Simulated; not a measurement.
# Sr2Br4O8, PBE: a self-consistent calculation at fixed positions

Program: an electronic-structure code (development build), plane waves with its own PAW datasets. The cell is a known structure type with other elements put in, at an estimated volume. It was generated, and needn't be a real material.

## Input

Lengths are in Å, energies in eV and positions fractional. Keys for the starting density, mixing and convergence are left out.

```yaml
crystal:
  lattice:
    - [6.226908, 0.0, 0.0]
    - [3.113454, -6.639318, 0.0]
    - [0.0, 0.0, -6.225659]
  atoms:
    - { symbol: Sr, position: [0.25, 0.5, 0.75] }
    - { symbol: Sr, position: [0.75, 0.5, 0.25] }
    - { symbol: Br, position: [0.5746, 0.8508, 0.75] }
    - { symbol: Br, position: [0.9254, 0.1492, 0.75] }
    - { symbol: Br, position: [0.4254, 0.1492, 0.25] }
    - { symbol: Br, position: [0.0746, 0.8508, 0.25] }
    - { symbol: O, position: [0.489, 0.7106, 0.8995] }
    - { symbol: O, position: [0.011, 0.2894, 0.8995] }
    - { symbol: O, position: [0.6996, 0.2894, 0.6005] }
    - { symbol: O, position: [0.8004, 0.7106, 0.6005] }
    - { symbol: O, position: [0.511, 0.2894, 0.1005] }
    - { symbol: O, position: [0.989, 0.7106, 0.1005] }
    - { symbol: O, position: [0.3004, 0.7106, 0.3995] }
    - { symbol: O, position: [0.1996, 0.2894, 0.3995] }
kpoints:
  mp_grid: { grid: [3, 3, 3], shift: [0.0, 0.0, 0.5] }
magnetization:
  spin_polarized: false
scf:
  occupations: { method: gaussian, width: 0.0869 }
  lower_state_search: "off"
hamiltonian:
  pseudopotentials: { kind: paw }
  xc: pbe
basis:
  ecutwfc: 420
```

## Result

- Free energy: -22749.9549 eV per cell, -1624.9968 eV per atom (its zero depends on the PAW datasets)
- Energy extrapolated to zero smearing: -22749.9549 eV per cell
- Valence electrons: 96
- k-points at the start of the run: 8
- Spin: not polarised

Electrons near each atom are the smooth valence density's integral over a sphere (radii in Å: Sr 1.40, Br 1.40, O 0.95). The spheres may overlap, only waves up to 11 Å⁻¹ are summed, and the values aren't ionic charges.

| Atom | Electrons |
|---|---|
| Sr 1 | 7.95 |
| Sr 2 | 7.95 |
| Br 3 | 7.68 |
| Br 4 | 7.68 |
| Br 5 | 7.68 |
| Br 6 | 7.68 |
| O 7 | 5.79 |
| O 8 | 5.79 |
| O 9 | 5.79 |
| O 10 | 5.79 |
| O 11 | 5.79 |
| O 12 | 5.79 |
| O 13 | 5.79 |
| O 14 | 5.79 |

Long-wave Fourier components of the smooth valence density, as its integral over the cell times exp(-iG·r), in electrons:

| h k l | d, Å | Re | Im |
|---|---|---|---|
| 0 1 0 | 6.639 | -14.0 | 0.00 |
| 1 0 1 | 4.179 | -5.63 | 0.00 |
| 1 0 -1 | 4.179 | 5.63 | 0.00 |
| 1 1 1 | 4.179 | 5.63 | 0.00 |
| 1 1 -1 | 4.179 | -5.63 | 0.00 |
| 0 2 0 | 3.320 | -26.3 | 0.00 |
| 1 2 1 | 3.121 | 25.6 | 0.00 |
| 1 2 -1 | 3.121 | -25.6 | 0.00 |
| 1 -1 1 | 3.121 | -25.6 | 0.00 |
| 1 -1 -1 | 3.121 | 25.6 | 0.00 |
| 2 1 0 | 3.114 | 6.81 | 0.00 |
| 0 0 2 | 3.113 | -9.48 | 0.00 |
| 2 0 0 | 2.819 | 0.02 | 0.00 |
| 2 2 0 | 2.819 | 0.02 | 0.00 |

This state isn't known to be the ground state.
